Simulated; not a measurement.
# O, PBE: a self-consistent calculation at fixed positions

Program: an electronic-structure code (development build), plane waves with its own PAW datasets. The system is an isolated atom, molecule or cluster in a periodic box.

## Input

Lengths are in Å, energies in eV and positions fractional. Keys for the starting density, mixing and convergence are left out.

```yaml
crystal:
  lattice:
    - [7.889476, 0.0, 0.0]
    - [0.0, 9.276089, 0.0]
    - [0.0, 0.0, 7.293412]
  atoms:
    - { symbol: O, position: [0.323665, 0.843048, 0.726125] }
kpoints:
  mp_grid: { grid: [1, 1, 1], shift: [0.0, 0.0, 0.0] }
magnetization:
  spin_polarized: false
scf:
  occupations: { method: fermi_dirac }
  lower_state_search: "off"
hamiltonian:
  pseudopotentials: { kind: paw }
  xc: pbe
basis:
  ecutwfc: 420
```

## Result

- Free energy: -560.3386 eV per cell, -560.3386 eV per atom (its zero depends on the PAW datasets)
- Energy extrapolated to zero smearing: -560.1476 eV per cell
- Valence electrons: 6
- k-points at the start of the run: 1
- Spin: not polarised

Electrons near each atom are the smooth valence density's integral over a sphere (radii in Å: O 0.95). The spheres may overlap, only waves up to 11 Å⁻¹ are summed, and the values aren't ionic charges.

| Atom | Electrons |
|---|---|
| O 1 | 5.00 |

Long-wave Fourier components of the smooth valence density, as its integral over the cell times exp(-iG·r), in electrons:

| h k l | d, Å | Re | Im |
|---|---|---|---|
| 0 1 0 | 9.276 | 3.18 | 4.80 |
| 1 0 0 | 7.889 | -2.53 | -5.07 |
| 0 0 1 | 7.293 | -0.84 | 5.55 |
| 1 1 0 | 6.010 | 2.72 | -4.72 |
| 1 -1 0 | 6.010 | -5.41 | -0.66 |
| 0 1 1 | 5.733 | -4.89 | 2.27 |
| 0 1 -1 | 5.733 | 4.00 | -3.62 |
| 1 0 1 | 5.356 | 5.06 | -1.64 |
| 1 0 -1 | 5.356 | -4.35 | 3.06 |
| 1 1 1 | 4.638 | 4.00 | 3.19 |
| 1 1 -1 | 4.638 | -4.76 | -1.86 |
| 1 -1 1 | 4.638 | 1.37 | -4.92 |
| 1 -1 -1 | 4.638 | 0.14 | 5.11 |
| 0 2 0 | 4.638 | -2.00 | 4.70 |

This state isn't known to be the ground state.
